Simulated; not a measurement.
# O3Cu2Sr, a composed functional: a self-consistent calculation at fixed positions

Program: an electronic-structure code (development build), plane waves with its own PAW datasets. The cell matches entry 4124613 of the Crystallography Open Database, at 1.006 times its volume per atom.

## Input

Lengths are in Å, energies in eV and positions fractional. Keys for the starting density, mixing and convergence are left out.

```yaml
crystal:
  lattice:
    - [3.939011, 0.0, 0.0]
    - [1.969506, -5.792791, 0.0]
    - [0.0, 0.0, -3.499451]
  atoms:
    - { symbol: O, position: [0.5, 0.0, 0.0], spin: 0.0 }
    - { symbol: Cu, position: [0.3342, 0.3316, 0.0], spin: 1.0 }
    - { symbol: Cu, position: [0.6658, 0.6684, 0.0], spin: -1.0 }
    - { symbol: O, position: [0.1699, 0.6602, 0.0], spin: 0.0 }
    - { symbol: O, position: [0.8301, 0.3398, 0.0], spin: 0.0 }
    - { symbol: Sr, position: [0.0, 0.0, 0.5], spin: 0.0 }
kpoints:
  mp_grid: { grid: [5, 3, 5], shift: [0, 0, 0] }
magnetization:
  spin_polarized: true
scf:
  occupations: { method: fermi_dirac, width: 0.099 }
hamiltonian:
  pseudopotentials: { kind: paw }
  xc: { exchange: pbesol, correlation: pbesol, exx: { coeff: 0.179 } }
basis:
  ecutwfc: 420
```

## Result

- Free energy: -18382.5199 eV per cell, -3063.7533 eV per atom (its zero depends on the PAW datasets)
- Energy extrapolated to zero smearing: -18382.5198 eV per cell
- Valence electrons: 66
- k-points at the start of the run: 24
- Spin: collinear
- Total spin moment of the cell: about 0.0 μB

Electrons near each atom are the smooth valence density's integral over a sphere (radii in Å: O 0.95, Cu 1.40, Sr 1.40). The spheres may overlap, only waves up to 11 Å⁻¹ are summed, and the values aren't ionic charges. The spin moments are the program's own, from other spheres that don't overlap.

| Atom | Electrons | Spin moment, μB |
|---|---|---|
| O 1 | 5.71 | 0.00 |
| Cu 2 | 19.11 | 0.67 |
| Cu 3 | 19.11 | -0.67 |
| O 4 | 5.69 | -0.05 |
| O 5 | 5.69 | 0.05 |
| Sr 6 | 8.13 | 0.00 |

Long-wave Fourier components of the smooth valence density, as its integral over the cell times exp(-iG·r), in electrons:

| h k l | d, Å | Re | Im |
|---|---|---|---|
| 0 1 0 | 5.793 | -9.66 | 0.00 |
| 1 1 0 | 3.729 | -10.1 | 0.00 |
| 1 0 0 | 3.729 | -10.1 | 0.00 |
| 0 0 1 | 3.499 | 40.0 | 0.00 |
| 0 1 1 | 2.995 | -19.0 | 0.00 |
| 0 1 -1 | 2.995 | -19.0 | 0.00 |
| 0 2 0 | 2.896 | -9.55 | 0.00 |
| 1 2 0 | 2.758 | 19.1 | 0.00 |
| 1 -1 0 | 2.758 | 19.1 | 0.00 |
| 1 0 1 | 2.552 | -17.4 | 0.00 |
| 1 0 -1 | 2.552 | -17.4 | 0.00 |
| 1 1 1 | 2.552 | -17.4 | 0.00 |
| 1 1 -1 | 2.552 | -17.4 | 0.00 |
| 0 2 1 | 2.231 | -15.3 | 0.00 |

This state isn't known to be the ground state.
